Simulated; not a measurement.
# Si2AsCr2, PBE: a self-consistent calculation at fixed positions

Program: an electronic-structure code (development build), plane waves with its own PAW datasets. The cell is a known structure type with other elements put in, at an estimated volume. It was generated, and needn't be a real material.

## Input

Lengths are in Å, energies in eV and positions fractional. Keys for the starting density, mixing and convergence are left out.

```yaml
crystal:
  lattice:
    - [0.0, 3.866424, 0.0]
    - [3.866424, 0.0, 0.0]
    - [1.933212, 1.933212, -5.26642]
  atoms:
    - { symbol: Si, position: [0.3861, 0.3861, 0.2278] }
    - { symbol: Si, position: [0.6139, 0.6139, 0.7722] }
    - { symbol: As, position: [0.0, 0.0, 0.0] }
    - { symbol: Cr, position: [0.75, 0.25, 0.5] }
    - { symbol: Cr, position: [0.25, 0.75, 0.5] }
kpoints:
  mp_grid: { grid: [5, 5, 4], shift: [0.5, 0.5, 0.0] }
magnetization:
  spin_polarized: false
scf:
  occupations: { method: fermi_dirac, width: 0.03 }
  lower_state_search: "off"
hamiltonian:
  pseudopotentials: { kind: paw }
  xc: pbe
basis:
  ecutwfc: 420
```

## Result

- Free energy: -12880.8836 eV per cell, -2576.1767 eV per atom (its zero depends on the PAW datasets)
- Energy extrapolated to zero smearing: -12880.8708 eV per cell
- Valence electrons: 51
- k-points at the start of the run: 33
- Spin: not polarised

Electrons near each atom are the smooth valence density's integral over a sphere (radii in Å: Si 1.40, As 1.40, Cr 1.40). The spheres may overlap, only waves up to 11 Å⁻¹ are summed, and the values aren't ionic charges.

| Atom | Electrons |
|---|---|
| Si 1 | 3.68 |
| Si 2 | 3.68 |
| As 3 | 13.66 |
| Cr 4 | 13.60 |
| Cr 5 | 13.60 |

Long-wave Fourier components of the smooth valence density, as its integral over the cell times exp(-iG·r), in electrons:

| h k l | d, Å | Re | Im |
|---|---|---|---|
| 0 0 1 | 5.266 | -10.7 | 0.00 |
| 0 1 0 | 3.630 | 8.59 | 0.00 |
| 0 1 1 | 3.630 | 8.59 | 0.00 |
| 1 0 0 | 3.630 | 8.59 | 0.00 |
| 1 0 1 | 3.630 | 8.59 | 0.00 |
| 1 1 1 | 2.734 | -6.59 | 0.00 |
| 1 -1 0 | 2.734 | -6.58 | 0.00 |
| 0 0 2 | 2.633 | 24.9 | 0.00 |
| 0 1 2 | 2.599 | 9.77 | 0.00 |
| 0 1 -1 | 2.599 | 9.77 | 0.00 |
| 1 0 2 | 2.599 | 9.77 | 0.00 |
| 1 0 -1 | 2.599 | 9.77 | 0.00 |
| 1 1 0 | 2.426 | 24.5 | 0.00 |
| 1 1 2 | 2.426 | 24.5 | 0.00 |

This state isn't known to be the ground state.
